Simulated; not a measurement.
# Cu, PBE: a self-consistent calculation at fixed positions

Program: an electronic-structure code (development build), plane waves with its own PAW datasets. The system is an isolated atom, molecule or cluster in a periodic box.

## Input

Lengths are in Å, energies in eV and positions fractional. Keys for the starting density, mixing and convergence are left out.

```yaml
crystal:
  lattice:
    - [6.141108, 0.0, 0.0]
    - [0.0, 6.934895, 0.0]
    - [0.0, 0.0, 9.18451]
  atoms:
    - { symbol: Cu, position: [0.282678, 0.508991, 0.874941] }
kpoints:
  mp_grid: { grid: [1, 1, 1], shift: [0.0, 0.0, 0.0] }
magnetization:
  spin_polarized: false
scf:
  occupations: { method: fermi_dirac }
  lower_state_search: "off"
hamiltonian:
  pseudopotentials: { kind: paw }
  xc: pbe
basis:
  ecutwfc: 420
```

## Result

- Free energy: -6621.6783 eV per cell, -6621.6783 eV per atom (its zero depends on the PAW datasets)
- Energy extrapolated to zero smearing: -6621.5935 eV per cell
- Valence electrons: 19
- k-points at the start of the run: 1
- Spin: not polarised

Electrons near each atom are the smooth valence density's integral over a sphere (radii in Å: Cu 1.40). The spheres may overlap, only waves up to 11 Å⁻¹ are summed, and the values aren't ionic charges.

| Atom | Electrons |
|---|---|
| Cu 1 | 17.87 |

Long-wave Fourier components of the smooth valence density, as its integral over the cell times exp(-iG·r), in electrons:

| h k l | d, Å | Re | Im |
|---|---|---|---|
| 0 0 1 | 9.184 | 13.0 | 13.0 |
| 0 1 0 | 6.935 | -17.8 | 1.01 |
| 1 0 0 | 6.141 | -3.58 | -17.2 |
| 0 1 1 | 5.534 | -12.9 | -11.6 |
| 0 1 -1 | 5.534 | -11.5 | 12.9 |
| 1 0 1 | 5.105 | 9.36 | -14.3 |
| 1 0 -1 | 5.105 | -14.3 | -9.35 |
| 1 1 0 | 4.598 | 4.32 | 16.1 |
| 1 -1 0 | 4.598 | 2.48 | 16.5 |
| 0 0 2 | 4.592 | -0.01 | 16.7 |
| 1 1 1 | 4.111 | -8.14 | 14.1 |
| 1 1 -1 | 4.111 | 14.1 | 8.12 |
| 1 -1 1 | 4.111 | -9.67 | 13.1 |
| 1 -1 -1 | 4.111 | 13.1 | 9.66 |

This state isn't known to be the ground state.
